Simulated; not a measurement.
# InLu3N, PBE: a self-consistent calculation at fixed positions

Program: an electronic-structure code (development build), plane waves with its own PAW datasets. The cell is strained, with displaced atoms. It was generated, and needn't be a real material.

## Input

Lengths are in Å, energies in eV and positions fractional. Keys for the starting density, mixing and convergence are left out.

```yaml
crystal:
  lattice:
    - [4.695133, 0.031382, 0.05133]
    - [0.031382, 4.655969, 0.01066]
    - [0.05133, 0.01066, 4.698315]
  atoms:
    - { symbol: In, position: [0.92584, 0.024497, 0.019109] }
    - { symbol: Lu, position: [0.487099, 0.468043, 0.001833] }
    - { symbol: Lu, position: [0.973669, 0.531472, 0.541152] }
    - { symbol: Lu, position: [0.489717, 0.969789, 0.498917] }
    - { symbol: "N", position: [0.476639, 0.521478, 0.50949] }
kpoints:
  mp_grid: { grid: [4, 4, 4], shift: [0.0, 0.0, 0.5] }
magnetization:
  spin_polarized: false
scf:
  occupations: { method: fermi_dirac }
  lower_state_search: "off"
hamiltonian:
  pseudopotentials: { kind: paw }
  xc: pbe
basis:
  ecutwfc: 420
```

## Result

- Free energy: -50183.1712 eV per cell, -10036.6342 eV per atom (its zero depends on the PAW datasets)
- Energy extrapolated to zero smearing: -50183.1350 eV per cell
- Valence electrons: 93
- k-points at the start of the run: 32
- Spin: not polarised

Electrons near each atom are the smooth valence density's integral over a sphere (radii in Å: In 1.40, Lu 1.40, N 1.02). The spheres may overlap, only waves up to 11 Å⁻¹ are summed, and the values aren't ionic charges.

| Atom | Electrons |
|---|---|
| In 1 | 11.63 |
| Lu 2 | 23.01 |
| Lu 3 | 23.01 |
| Lu 4 | 23.13 |
| N 5 | 4.95 |

Long-wave Fourier components of the smooth valence density, as its integral over the cell times exp(-iG·r), in electrons:

| h k l | d, Å | Re | Im |
|---|---|---|---|
| 0 0 1 | 4.697 | -14.4 | 4.02 |
| 1 0 0 | 4.694 | -16.3 | 4.41 |
| 0 1 0 | 4.656 | -14.6 | 2.91 |
| 1 0 1 | 3.357 | -6.57 | 4.89 |
| 1 1 0 | 3.328 | -6.67 | 3.63 |
| 0 1 1 | 3.314 | -7.74 | -17.9 |
| 0 1 -1 | 3.300 | -5.51 | -6.58 |
| 1 0 -1 | 3.285 | -5.94 | -2.76 |
| 1 -1 0 | 3.284 | -6.67 | -0.51 |
| 1 1 1 | 2.740 | 50.5 | 5.36 |
| 1 -1 1 | 2.707 | 50.8 | 0.22 |
| 1 1 -1 | 2.692 | 49.5 | 14.8 |
| 1 -1 -1 | 2.676 | 46.7 | 8.93 |
| 0 0 2 | 2.349 | 50.1 | -9.04 |

This state isn't known to be the ground state.
